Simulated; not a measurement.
# Pb2Nb4, PBE with spin-orbit coupling: a self-consistent calculation at fixed positions

Program: an electronic-structure code (development build), plane waves with its own PAW datasets. The cell is a known structure type with other elements put in, at an estimated volume. It was generated, and needn't be a real material.

## Input

Lengths are in Å, energies in eV and positions fractional. Keys for the starting density, mixing and convergence are left out.

```yaml
crystal:
  lattice:
    - [0.0, 3.88744472, 3.88744472]
    - [3.88744472, 0.0, 3.88744472]
    - [3.88744472, 3.88744472, 0.0]
  atoms:
    - { symbol: Pb, position: [0.0, 0.0, 0.0] }
    - { symbol: Pb, position: [0.25, 0.25, 0.25] }
    - { symbol: Nb, position: [0.625, 0.625, 0.625], spin: 1, spin_axis: [0.0, 0.70711, 0.70711] }
    - { symbol: Nb, position: [0.125, 0.625, 0.625], spin: 1, spin_axis: [0.0, 0.70711, 0.70711] }
    - { symbol: Nb, position: [0.625, 0.625, 0.125], spin: 1, spin_axis: [0.0, 0.70711, 0.70711] }
    - { symbol: Nb, position: [0.625, 0.125, 0.625], spin: 1, spin_axis: [0.0, 0.70711, 0.70711] }
kpoints:
  mp_grid: { grid: [4, 4, 4], shift: [0.0, 0.0, 0.0] }
magnetization:
  noncollinear: true
  spin_orbit: true
scf:
  occupations: { method: fermi_dirac }
hamiltonian:
  pseudopotentials: { kind: paw_fr }
  xc: pbe
basis:
  ecutwfc: 420
```

## Result

- Free energy: -42100.4754 eV per cell, -7016.7459 eV per atom (its zero depends on the PAW datasets)
- Energy extrapolated to zero smearing: -42100.3515 eV per cell
- Valence electrons: 80
- k-points at the start of the run: 18
- Spin: spinor wavefunctions, with every site's spin moment under 0.01 μB

Electrons near each atom are the smooth valence density's integral over a sphere (radii in Å: Pb 1.40, Nb 1.40). The spheres may overlap, only waves up to 11 Å⁻¹ are summed, and the values aren't ionic charges.

| Atom | Electrons |
|---|---|
| Pb 1 | 12.20 |
| Pb 2 | 12.20 |
| Nb 3 | 11.61 |
| Nb 4 | 11.61 |
| Nb 5 | 11.61 |
| Nb 6 | 11.61 |

Long-wave Fourier components of the smooth valence density, as its integral over the cell times exp(-iG·r), in electrons:

| h k l | d, Å | Re | Im |
|---|---|---|---|
| 0 0 1 | 4.489 | -3.21 | 3.21 |
| 0 1 0 | 4.489 | -3.21 | 3.21 |
| 1 0 0 | 4.489 | -3.21 | 3.21 |
| 1 1 1 | 4.489 | -3.21 | -3.21 |
| 0 1 -1 | 2.749 | 13.9 | 0.00 |
| 1 0 -1 | 2.749 | 13.9 | 0.00 |
| 1 1 2 | 2.749 | 13.9 | 0.00 |
| 1 2 1 | 2.749 | 13.9 | 0.00 |
| 1 -1 0 | 2.749 | 13.9 | 0.00 |
| 2 1 1 | 2.749 | 13.9 | 0.00 |
| 1 1 -1 | 2.344 | 12.3 | -12.3 |
| 1 2 0 | 2.344 | 12.3 | 12.3 |
| 2 1 0 | 2.344 | 12.3 | 12.3 |
| 2 2 1 | 2.344 | 12.3 | -12.3 |

This state isn't known to be the ground state.
